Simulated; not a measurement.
# F6K2Mn2, PBE: a self-consistent calculation at fixed positions

Program: an electronic-structure code (development build), plane waves with its own PAW datasets. The cell is strained, with displaced atoms. It was generated, and needn't be a real material.

## Input

Lengths are in Å, energies in eV and positions fractional. Keys for the starting density, mixing and convergence are left out.

```yaml
crystal:
  lattice:
    - [4.143316, -0.025725, -4.230449]
    - [-0.040468, 4.206767, -0.014743]
    - [4.163099, -0.055211, 4.250232]
  atoms:
    - { symbol: F, position: [0.227254, 0.005666, 0.208768] }
    - { symbol: F, position: [0.771386, 0.978239, 0.710817] }
    - { symbol: F, position: [0.017349, 0.431993, 0.002589] }
    - { symbol: F, position: [0.525949, 0.534757, 0.498135] }
    - { symbol: F, position: [0.223854, 0.984946, 0.774406] }
    - { symbol: F, position: [0.751782, 0.006719, 0.236793] }
    - { symbol: K, position: [0.990383, 0.447621, 0.485569] }
    - { symbol: K, position: [0.51968, 0.52542, 0.99215] }
    - { symbol: Mn, position: [0.989651, 0.080329, 0.985967] }
    - { symbol: Mn, position: [0.491653, 0.985901, 0.480284] }
kpoints:
  mp_grid: { grid: [3, 4, 3], shift: [0.0, 0.0, 0.0] }
magnetization:
  spin_polarized: false
scf:
  occupations: { method: fermi_dirac }
  lower_state_search: "off"
hamiltonian:
  pseudopotentials: { kind: paw }
  xc: pbe
basis:
  ecutwfc: 420
```

## Result

- Free energy: -15723.4667 eV per cell, -1572.3467 eV per atom (its zero depends on the PAW datasets)
- Energy extrapolated to zero smearing: -15723.2270 eV per cell
- Valence electrons: 90
- k-points at the start of the run: 19
- Spin: not polarised

Electrons near each atom are the smooth valence density's integral over a sphere (radii in Å: F 0.96, K 1.40, Mn 1.40). The spheres may overlap, only waves up to 11 Å⁻¹ are summed, and the values aren't ionic charges.

| Atom | Electrons |
|---|---|
| F 1 | 6.70 |
| F 2 | 6.69 |
| F 3 | 7.05 |
| F 4 | 6.71 |
| F 5 | 6.70 |
| F 6 | 6.69 |
| K 7 | 7.83 |
| K 8 | 7.81 |
| Mn 9 | 16.60 |
| Mn 10 | 14.29 |

Long-wave Fourier components of the smooth valence density, as its integral over the cell times exp(-iG·r), in electrons:

| h k l | d, Å | Re | Im |
|---|---|---|---|
| 0 0 1 | 5.947 | 1.58 | -1.01 |
| 1 0 0 | 5.920 | 2.97 | 1.99 |
| 1 0 -1 | 4.240 | 23.6 | -5.95 |
| 0 1 0 | 4.206 | 23.5 | -6.09 |
| 1 0 1 | 4.153 | 23.9 | -0.89 |
| 0 1 -1 | 3.465 | 1.76 | -7.27 |
| 1 -1 0 | 3.443 | 2.13 | 11.3 |
| 1 1 0 | 3.414 | 1.59 | -13.8 |
| 0 1 1 | 3.404 | -1.02 | -7.73 |
| 1 1 -1 | 2.997 | 19.0 | -8.52 |
| 1 -1 1 | 2.984 | 18.8 | 7.27 |
| 1 -1 -1 | 2.976 | 18.2 | -0.27 |
| 0 0 2 | 2.974 | 20.8 | 1.12 |
| 2 0 0 | 2.960 | 19.5 | -2.88 |

This state isn't known to be the ground state.
